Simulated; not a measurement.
# HF, r2SCAN: a self-consistent calculation at fixed positions

Program: an electronic-structure code (development build), plane waves with its own PAW datasets. The system is an isolated atom, molecule or cluster in a periodic box.

## Input

Lengths are in Å, energies in eV and positions fractional. Keys for the starting density, mixing and convergence are left out.

```yaml
crystal:
  lattice:
    - [8.016533, 0.0, 0.0]
    - [0.0, 8.016533, 0.0]
    - [0.0, 0.0, 8.016533]
  atoms:
    - { symbol: H, position: [0.5, 0.5, 0.440144194], spin: 1.0 }
    - { symbol: F, position: [0.5, 0.5, 0.559855806], spin: 1.0 }
kpoints:
  mp_grid: { grid: [1, 1, 1], shift: [0.0, 0.0, 0.0] }
magnetization:
  spin_polarized: true
scf:
  occupations: { method: fermi_dirac }
hamiltonian:
  pseudopotentials: { kind: paw }
  xc: r2scan
basis:
  ecutwfc: 500
```

## Result

- Free energy: -825.5805 eV per cell, -412.7902 eV per atom (its zero depends on the PAW datasets)
- Energy extrapolated to zero smearing: -825.5805 eV per cell
- Valence electrons: 8
- k-points at the start of the run: 1
- Spin: collinear, with every site's spin moment under 0.01 μB

Electrons near each atom are the smooth valence density's integral over a sphere (radii in Å: H 0.66, F 0.96). The spheres may overlap, only waves up to 11 Å⁻¹ are summed, and the values aren't ionic charges.

| Atom | Electrons |
|---|---|
| H 1 | 1.03 |
| F 2 | 6.80 |

Long-wave Fourier components of the smooth valence density, as its integral over the cell times exp(-iG·r), in electrons:

| h k l | d, Å | Re | Im |
|---|---|---|---|
| 0 0 1 | 8.017 | -7.15 | 2.40 |
| 0 1 0 | 8.017 | -7.64 | 0.00 |
| 1 0 0 | 8.017 | -7.64 | 0.00 |
| 0 1 1 | 5.668 | 6.84 | -2.29 |
| 0 1 -1 | 5.668 | 6.84 | 2.29 |
| 1 0 1 | 5.668 | 6.84 | -2.29 |
| 1 0 -1 | 5.668 | 6.84 | 2.29 |
| 1 1 0 | 5.668 | 7.31 | 0.00 |
| 1 -1 0 | 5.668 | 7.31 | 0.00 |
| 1 1 1 | 4.628 | -6.54 | 2.20 |
| 1 1 -1 | 4.628 | -6.54 | -2.20 |
| 1 -1 1 | 4.628 | -6.54 | 2.20 |
| 1 -1 -1 | 4.628 | -6.54 | -2.20 |
| 0 0 2 | 4.008 | 5.02 | -3.95 |

This state isn't known to be the ground state.
